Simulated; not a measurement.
# Er4Ni4, r2SCAN: a self-consistent calculation at fixed positions

Program: an electronic-structure code (development build), plane waves with its own PAW datasets. The cell matches entry 1524409 of the Crystallography Open Database, at 0.972 times its volume per atom.

## Input

Lengths are in Å, energies in eV and positions fractional. Keys for the starting density, mixing and convergence are left out.

```yaml
crystal:
  lattice:
    - [6.92378327, 0.0, 0.0]
    - [0.0, 4.08097097, 0.0]
    - [0.0, 0.0, 5.35875072]
  atoms:
    - { symbol: Er, position: [0.181, 0.25, 0.128], spin: 3.0 }
    - { symbol: Er, position: [0.319, 0.75, 0.628], spin: 3.0 }
    - { symbol: Er, position: [0.681, 0.25, 0.372], spin: 3.0 }
    - { symbol: Er, position: [0.819, 0.75, 0.872], spin: 3.0 }
    - { symbol: Ni, position: [0.037, 0.25, 0.615], spin: 2.0 }
    - { symbol: Ni, position: [0.463, 0.75, 0.115], spin: 2.0 }
    - { symbol: Ni, position: [0.537, 0.25, 0.885], spin: 2.0 }
    - { symbol: Ni, position: [0.963, 0.75, 0.385], spin: 2.0 }
kpoints:
  mp_grid: { grid: [3, 5, 4], shift: [0.5, 0.5, 0.5] }
magnetization:
  spin_polarized: true
scf:
  occupations: { method: gaussian, width: 0.1296 }
hamiltonian:
  pseudopotentials: { kind: paw }
  xc: r2scan
basis:
  ecutwfc: 500
```

## Result

- Free energy: -71782.8672 eV per cell, -8972.8584 eV per atom (its zero depends on the PAW datasets)
- Energy extrapolated to zero smearing: -71782.8399 eV per cell
- Valence electrons: 160
- k-points at the start of the run: 30 (the crystal's symmetry wasn't imposed)
- Spin: collinear
- Total spin moment of the cell: about 12.2 μB

Electrons near each atom are the smooth valence density's integral over a sphere (radii in Å: Er 1.40, Ni 1.38). The spheres may overlap, only waves up to 11 Å⁻¹ are summed, and the values aren't ionic charges. The spin moments are the program's own, from other spheres that don't overlap.

| Atom | Electrons | Spin moment, μB |
|---|---|---|
| Er 1 | 19.88 | 2.98 |
| Er 2 | 19.88 | 2.98 |
| Er 3 | 19.88 | 2.98 |
| Er 4 | 19.88 | 2.98 |
| Ni 5 | 17.79 | -0.01 |
| Ni 6 | 17.79 | -0.01 |
| Ni 7 | 17.79 | -0.01 |
| Ni 8 | 17.79 | -0.01 |

Long-wave Fourier components of the smooth valence density, as its integral over the cell times exp(-iG·r), in electrons:

| h k l | d, Å | Re | Im |
|---|---|---|---|
| 1 0 1 | 4.238 | -25.3 | 0.00 |
| 1 0 -1 | 4.238 | -25.3 | 0.00 |
| 2 0 0 | 3.462 | 11.5 | 0.00 |
| 0 1 1 | 3.247 | -5.96 | 0.00 |
| 0 1 -1 | 3.247 | 5.96 | 0.00 |
| 1 1 1 | 2.940 | -26.3 | 0.00 |
| 1 1 -1 | 2.940 | -26.3 | 0.00 |
| 1 -1 1 | 2.940 | 26.4 | 0.00 |
| 1 -1 -1 | 2.940 | 26.4 | 0.00 |
| 2 0 1 | 2.908 | -14.9 | 0.00 |
| 2 0 -1 | 2.908 | 14.9 | 0.00 |
| 0 0 2 | 2.679 | 4.21 | 0.00 |
| 2 1 0 | 2.640 | -62.9 | 0.00 |
| 2 -1 0 | 2.640 | 62.9 | 0.00 |

This state isn't known to be the ground state. An open f shell has many self-consistent states, and a run often ends in a higher one.
